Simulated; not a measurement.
# La2N6Zr2, PBE: a self-consistent calculation at fixed positions

Program: an electronic-structure code (development build), plane waves with its own PAW datasets. The cell is a known structure type with other elements put in, then strained and with its atoms displaced. It was generated, and needn't be a real material.

## Input

Lengths are in Å, energies in eV and positions fractional. Keys for the starting density, mixing and convergence are left out.

```yaml
crystal:
  lattice:
    - [2.765104, 1.615978, 4.727279]
    - [-3.027296, 1.793453, 4.826447]
    - [0.022601, -3.23608, 4.714726]
  atoms:
    - { symbol: La, position: [0.250924, 0.250445, 0.254366] }
    - { symbol: La, position: [0.749203, 0.747037, 0.740665] }
    - { symbol: "N", position: [0.71397, 0.796527, 0.228178] }
    - { symbol: "N", position: [0.250111, 0.713032, 0.79095] }
    - { symbol: "N", position: [0.789448, 0.258634, 0.717204] }
    - { symbol: "N", position: [0.294482, 0.214567, 0.752486] }
    - { symbol: "N", position: [0.759533, 0.301699, 0.215585] }
    - { symbol: "N", position: [0.222529, 0.740419, 0.284515] }
    - { symbol: Zr, position: [0.000203, 0.992363, 0.011777] }
    - { symbol: Zr, position: [0.494053, 0.513799, 0.493789] }
kpoints:
  mp_grid: { grid: [4, 4, 4], shift: [0.0, 0.0, 0.5] }
magnetization:
  spin_polarized: false
scf:
  occupations: { method: fermi_dirac }
  lower_state_search: "off"
hamiltonian:
  pseudopotentials: { kind: paw }
  xc: pbe
basis:
  ecutwfc: 420
```

## Result

- Free energy: -23178.4390 eV per cell, -2317.8439 eV per atom (its zero depends on the PAW datasets)
- Energy extrapolated to zero smearing: -23178.2986 eV per cell
- Valence electrons: 76
- k-points at the start of the run: 32
- Spin: not polarised

Electrons near each atom are the smooth valence density's integral over a sphere (radii in Å: La 1.40, N 1.02, Zr 1.40). The spheres may overlap, only waves up to 11 Å⁻¹ are summed, and the values aren't ionic charges.

| Atom | Electrons |
|---|---|
| La 1 | 8.16 |
| La 2 | 8.16 |
| N 3 | 4.89 |
| N 4 | 4.87 |
| N 5 | 4.79 |
| N 6 | 4.79 |
| N 7 | 4.84 |
| N 8 | 4.94 |
| Zr 9 | 11.01 |
| Zr 10 | 11.14 |

Long-wave Fourier components of the smooth valence density, as its integral over the cell times exp(-iG·r), in electrons:

| h k l | d, Å | Re | Im |
|---|---|---|---|
| 0 1 0 | 4.889 | -0.83 | 1.25 |
| 1 1 1 | 4.753 | 0.05 | -0.08 |
| 0 0 1 | 4.629 | 0.27 | -0.99 |
| 1 0 0 | 4.578 | -0.18 | -0.36 |
| 1 1 0 | 4.101 | 11.3 | -0.49 |
| 1 0 1 | 4.084 | 11.3 | 0.04 |
| 0 1 1 | 4.046 | 11.8 | -0.12 |
| 1 2 1 | 2.985 | 13.4 | 0.73 |
| 0 1 -1 | 2.937 | 12.2 | 0.33 |
| 1 -1 0 | 2.891 | 11.6 | 0.58 |
| 1 1 2 | 2.858 | 12.0 | 1.36 |
| 2 1 1 | 2.853 | 12.4 | -0.01 |
| 1 0 -1 | 2.786 | 11.1 | 0.72 |
| 1 2 0 | 2.541 | -6.51 | 1.74 |

This state isn't known to be the ground state.
